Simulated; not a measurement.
# BaZnF3, HSE06: a self-consistent calculation at fixed positions

Program: an electronic-structure code (development build), plane waves with its own PAW datasets. The cell is a known structure type with other elements put in, at an estimated volume. It was generated, and needn't be a real material.

## Input

Lengths are in Å, energies in eV and positions fractional. Keys for the starting density, mixing and convergence are left out.

```yaml
crystal:
  lattice:
    - [4.045482, 0.0, 0.0]
    - [0.0, 4.045482, 0.0]
    - [0.0, 0.0, 4.045482]
  atoms:
    - { symbol: Ba, position: [0.0, 0.0, 0.0] }
    - { symbol: Zn, position: [0.5, 0.5, 0.5] }
    - { symbol: F, position: [0.5, 0.5, 0.0] }
    - { symbol: F, position: [0.0, 0.5, 0.5] }
    - { symbol: F, position: [0.5, 0.0, 0.5] }
kpoints:
  mp_grid: { grid: [3, 3, 3], shift: [0, 0, 0] }
magnetization:
  spin_polarized: false
scf:
  occupations: { method: fermi_dirac, width: 0.0479 }
hamiltonian:
  pseudopotentials: { kind: paw }
  xc: hse06
basis:
  ecutwfc: 420
```

## Result

The hybrid ran on the mesh above. Its free energy and density were then corrected to a 5×5×5 mesh, by adding the change that a PBE run showed between the two meshes.

- Free energy: -11701.0195 eV per cell, -2340.2039 eV per atom (its zero depends on the PAW datasets)
- Valence electrons: 43
- k-points at the start of the run: 4
- Spin: not polarised

Electrons near each atom are the smooth valence density's integral over a sphere (radii in Å: Ba 1.40, Zn 1.40, F 0.96). The spheres may overlap, only waves up to 11 Å⁻¹ are summed, and the values aren't ionic charges.

| Atom | Electrons |
|---|---|
| Ba 1 | 7.43 |
| Zn 2 | 11.84 |
| F 3 | 6.79 |
| F 4 | 6.79 |
| F 5 | 6.79 |

Long-wave Fourier components of the smooth valence density, as its integral over the cell times exp(-iG·r), in electrons:

| h k l | d, Å | Re | Im |
|---|---|---|---|
| 0 0 1 | 4.045 | -10.5 | 0.00 |
| 0 1 0 | 4.045 | -10.5 | 0.00 |
| 1 0 0 | 4.045 | -10.5 | 0.00 |
| 0 1 1 | 2.861 | 5.98 | 0.00 |
| 0 1 -1 | 2.861 | 5.98 | 0.00 |
| 1 0 1 | 2.861 | 5.98 | 0.00 |
| 1 0 -1 | 2.861 | 5.98 | 0.00 |
| 1 1 0 | 2.861 | 5.98 | 0.00 |
| 1 -1 0 | 2.861 | 5.98 | 0.00 |
| 1 1 1 | 2.336 | 8.49 | 0.00 |
| 1 1 -1 | 2.336 | 8.49 | 0.00 |
| 1 -1 1 | 2.336 | 8.49 | 0.00 |
| 1 -1 -1 | 2.336 | 8.49 | 0.00 |
| 0 0 2 | 2.023 | 19.8 | 0.00 |

This state isn't known to be the ground state.
